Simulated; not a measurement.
# Bi2Cl8Ca2, PBE with spin-orbit coupling: a self-consistent calculation at fixed positions

Program: an electronic-structure code (development build), plane waves with its own PAW datasets. The cell is a known structure type with other elements put in, at an estimated volume. It was generated, and needn't be a real material.

## Input

Lengths are in Å, energies in eV and positions fractional. Keys for the starting density, mixing and convergence are left out.

```yaml
crystal:
  lattice:
    - [0.0, 6.696928, 0.0]
    - [6.696928, 0.0, 0.0]
    - [3.348464, 3.348464, -6.927162]
  atoms:
    - { symbol: Bi, position: [0.0, 0.0, 0.0] }
    - { symbol: Bi, position: [0.75, 0.25, 0.5] }
    - { symbol: Cl, position: [0.252, 0.357, 0.816] }
    - { symbol: Cl, position: [0.107, 0.182, 0.316] }
    - { symbol: Cl, position: [0.932, 0.827, 0.816] }
    - { symbol: Cl, position: [0.577, 0.502, 0.316] }
    - { symbol: Cl, position: [0.498, 0.893, 0.684] }
    - { symbol: Cl, position: [0.643, 0.068, 0.184] }
    - { symbol: Cl, position: [0.818, 0.423, 0.684] }
    - { symbol: Cl, position: [0.173, 0.748, 0.184] }
    - { symbol: Ca, position: [0.5, 0.5, 0.0] }
    - { symbol: Ca, position: [0.25, 0.75, 0.5] }
kpoints:
  mp_grid: { grid: [3, 3, 3], shift: [0.0, 0.0, 0.5] }
magnetization:
  noncollinear: true
  spin_orbit: true
scf:
  occupations: { method: cold, width: 0.1477 }
hamiltonian:
  pseudopotentials: { kind: paw_fr }
  xc: pbe
basis:
  ecutwfc: 420
```

## Result

- Free energy: -37158.9739 eV per cell, -3096.5812 eV per atom (its zero depends on the PAW datasets)
- Energy extrapolated to zero smearing: -37158.9770 eV per cell
- Valence electrons: 106
- k-points at the start of the run: 27 (the crystal's symmetry wasn't imposed)
- Spin: spinor wavefunctions, with every site's spin moment under 0.01 μB

Electrons near each atom are the smooth valence density's integral over a sphere (radii in Å: Bi 1.40, Cl 1.28, Ca 1.40). The spheres may overlap, only waves up to 11 Å⁻¹ are summed, and the values aren't ionic charges.

| Atom | Electrons |
|---|---|
| Bi 1 | 13.06 |
| Bi 2 | 13.06 |
| Cl 3 | 6.31 |
| Cl 4 | 6.31 |
| Cl 5 | 6.31 |
| Cl 6 | 6.31 |
| Cl 7 | 6.31 |
| Cl 8 | 6.31 |
| Cl 9 | 6.31 |
| Cl 10 | 6.31 |
| Ca 11 | 8.30 |
| Ca 12 | 8.30 |

Long-wave Fourier components of the smooth valence density, as its integral over the cell times exp(-iG·r), in electrons:

| h k l | d, Å | Re | Im |
|---|---|---|---|
| 0 1 0 | 6.029 | 4.52 | -4.52 |
| 0 1 1 | 6.029 | 4.52 | 4.52 |
| 1 0 0 | 6.029 | 4.52 | 4.52 |
| 1 0 1 | 6.029 | 4.52 | -4.52 |
| 1 1 0 | 3.909 | 32.4 | 0.00 |
| 1 1 2 | 3.909 | 32.4 | 0.00 |
| 1 -1 1 | 3.909 | 32.4 | 0.00 |
| 1 -1 -1 | 3.909 | 32.4 | 0.00 |
| 0 1 2 | 3.802 | 8.26 | -8.26 |
| 0 1 -1 | 3.802 | 8.26 | 8.26 |
| 1 0 2 | 3.802 | 8.26 | 8.26 |
| 1 0 -1 | 3.802 | 8.26 | -8.26 |
| 0 0 2 | 3.464 | 7.51 | 0.00 |
| 0 2 1 | 3.349 | 6.91 | 0.00 |

This state isn't known to be the ground state.
